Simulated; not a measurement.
# Yb2N2, PBE: a self-consistent calculation at fixed positions

Program: an electronic-structure code (development build), plane waves with its own PAW datasets. The cell is strained, with displaced atoms. It was generated, and needn't be a real material.

## Input

Lengths are in Å, energies in eV and positions fractional. Keys for the starting density, mixing and convergence are left out.

```yaml
crystal:
  lattice:
    - [-2.359381, 4.939538, 2.616442]
    - [2.399946, 0.072837, 2.511331]
    - [2.369459, 2.423145, 0.103324]
  atoms:
    - { symbol: Yb, position: [0.018793, 0.075745, 0.918818] }
    - { symbol: Yb, position: [0.560081, 0.544911, 0.969768] }
    - { symbol: "N", position: [0.283337, 0.759967, 0.561044] }
    - { symbol: "N", position: [0.803724, 0.210113, 0.409799] }
kpoints:
  mp_grid: { grid: [3, 6, 7], shift: [0.5, 0.0, 0.0] }
magnetization:
  spin_polarized: false
scf:
  occupations: { method: fermi_dirac }
  lower_state_search: "off"
hamiltonian:
  pseudopotentials: { kind: paw }
  xc: pbe
basis:
  ecutwfc: 420
```

## Result

- Free energy: -28361.5626 eV per cell, -7090.3906 eV per atom (its zero depends on the PAW datasets)
- Energy extrapolated to zero smearing: -28361.4306 eV per cell
- Valence electrons: 58
- k-points at the start of the run: 64
- Spin: not polarised

Electrons near each atom are the smooth valence density's integral over a sphere (radii in Å: Yb 1.40, N 1.02). The spheres may overlap, only waves up to 11 Å⁻¹ are summed, and the values aren't ionic charges.

| Atom | Electrons |
|---|---|
| Yb 1 | 22.43 |
| Yb 2 | 22.21 |
| N 3 | 4.71 |
| N 4 | 4.96 |

Long-wave Fourier components of the smooth valence density, as its integral over the cell times exp(-iG·r), in electrons:

| h k l | d, Å | Re | Im |
|---|---|---|---|
| 1 0 0 | 5.690 | 1.91 | 5.11 |
| 0 1 0 | 2.942 | -0.04 | -2.87 |
| 0 1 1 | 2.908 | -4.01 | 1.32 |
| 1 1 1 | 2.877 | 24.5 | -8.12 |
| 1 0 1 | 2.867 | 1.75 | 8.56 |
| 2 0 0 | 2.845 | 21.3 | -11.1 |
| 1 -1 0 | 2.768 | 24.2 | 6.28 |
| 0 0 1 | 2.722 | 23.0 | 9.92 |
| 1 1 0 | 2.482 | 29.0 | -17.9 |
| 2 0 1 | 2.425 | 30.3 | -6.04 |
| 1 -1 -1 | 2.374 | 30.7 | -7.95 |
| 2 1 1 | 2.324 | 6.68 | 6.57 |
| 2 -1 0 | 2.197 | -0.07 | 9.78 |
| 1 0 -1 | 2.182 | -2.77 | 0.18 |

This state isn't known to be the ground state.
